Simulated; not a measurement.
# Li16Ca8, a composed functional: a self-consistent calculation at fixed positions

Program: an electronic-structure code (development build), plane waves with its own PAW datasets. The cell is disordered. It was generated, and needn't be a real material.

## Input

Lengths are in Å, energies in eV and positions fractional. Keys for the starting density, mixing and convergence are left out.

```yaml
crystal:
  lattice:
    - [9.4078, -2.415746, -1.304353]
    - [1.039939, 8.088292, 0.361641]
    - [0.424758, -0.11456, 9.713359]
  atoms:
    - { symbol: Li, position: [0.383901, 0.427539, 0.861691] }
    - { symbol: Li, position: [0.795477, 0.282863, 0.040338] }
    - { symbol: Li, position: [0.303421, 0.50898, 0.234862] }
    - { symbol: Li, position: [0.216151, 0.837242, 0.235585] }
    - { symbol: Li, position: [0.731629, 0.939122, 0.952253] }
    - { symbol: Li, position: [0.268107, 0.286398, 0.591966] }
    - { symbol: Li, position: [0.034566, 0.06547, 0.335806] }
    - { symbol: Li, position: [0.148979, 0.626354, 0.641869] }
    - { symbol: Li, position: [0.159205, 0.599617, 0.952578] }
    - { symbol: Li, position: [0.511864, 0.440644, 0.455615] }
    - { symbol: Li, position: [0.918461, 0.782326, 0.152902] }
    - { symbol: Li, position: [0.577523, 0.436243, 0.163184] }
    - { symbol: Li, position: [0.000238, 0.455223, 0.24505] }
    - { symbol: Li, position: [0.515643, 0.085712, 0.082606] }
    - { symbol: Li, position: [0.928166, 0.854135, 0.757074] }
    - { symbol: Li, position: [0.456298, 0.72526, 0.031631] }
    - { symbol: Ca, position: [0.6201, 0.2407, 0.734829] }
    - { symbol: Ca, position: [0.315796, 0.957254, 0.78889] }
    - { symbol: Ca, position: [0.987732, 0.270655, 0.753083] }
    - { symbol: Ca, position: [0.754401, 0.220888, 0.395737] }
    - { symbol: Ca, position: [0.598181, 0.697004, 0.707319] }
    - { symbol: Ca, position: [0.538399, 0.832087, 0.353406] }
    - { symbol: Ca, position: [0.850233, 0.654372, 0.46633] }
    - { symbol: Ca, position: [0.196452, 0.179014, 0.060195] }
kpoints:
  mp_grid: { grid: [2, 3, 2], shift: [0.5, 0.5, 0.0] }
magnetization:
  spin_polarized: false
scf:
  occupations: { method: fermi_dirac }
  lower_state_search: "off"
hamiltonian:
  pseudopotentials: { kind: paw }
  xc: { exchange: { slater: 0.24, rpbe: 0.76 }, correlation: vwn5 }
basis:
  ecutwfc: 420
```

## Result

- Free energy: -17905.9631 eV per cell, -746.0818 eV per atom (its zero depends on the PAW datasets)
- Energy extrapolated to zero smearing: -17905.6549 eV per cell
- Valence electrons: 128
- k-points at the start of the run: 6
- Spin: not polarised

Electrons near each atom are the smooth valence density's integral over a sphere (radii in Å: Li 1.40, Ca 1.40). The spheres may overlap, only waves up to 11 Å⁻¹ are summed, and the values aren't ionic charges.

| Atom | Electrons |
|---|---|
| Li 1 | 2.49 |
| Li 2 | 2.44 |
| Li 3 | 2.47 |
| Li 4 | 2.44 |
| Li 5 | 2.46 |
| Li 6 | 2.40 |
| Li 7 | 2.40 |
| Li 8 | 2.41 |
| Li 9 | 2.42 |
| Li 10 | 2.52 |
| Li 11 | 2.39 |
| Li 12 | 2.44 |
| Li 13 | 2.45 |
| Li 14 | 2.49 |
| Li 15 | 2.41 |
| Li 16 | 2.50 |
| Ca 17 | 8.36 |
| Ca 18 | 8.34 |
| Ca 19 | 8.33 |
| Ca 20 | 8.35 |
| Ca 21 | 8.36 |
| Ca 22 | 8.35 |
| Ca 23 | 8.35 |
| Ca 24 | 8.35 |

Long-wave Fourier components of the smooth valence density, as its integral over the cell times exp(-iG·r), in electrons:

| h k l | d, Å | Re | Im |
|---|---|---|---|
| 1 0 0 | 9.685 | -8.40 | 7.97 |
| 0 0 1 | 9.682 | -3.63 | 9.37 |
| 0 1 0 | 8.093 | 2.27 | -5.97 |
| 1 0 -1 | 7.154 | -1.27 | -17.4 |
| 1 -1 0 | 6.632 | -3.25 | 4.02 |
| 1 0 1 | 6.577 | 2.82 | -23.4 |
| 0 1 1 | 6.294 | 13.7 | -7.18 |
| 0 1 -1 | 6.128 | 3.17 | -9.65 |
| 1 1 0 | 5.860 | -3.34 | -14.8 |
| 1 -1 -1 | 5.687 | 1.00 | 2.30 |
| 1 -1 1 | 5.278 | 4.60 | 2.03 |
| 1 1 -1 | 5.084 | -4.38 | -0.40 |
| 1 1 1 | 4.946 | 4.19 | -0.28 |
| 2 0 0 | 4.843 | -0.57 | -7.47 |

This state isn't known to be the ground state.
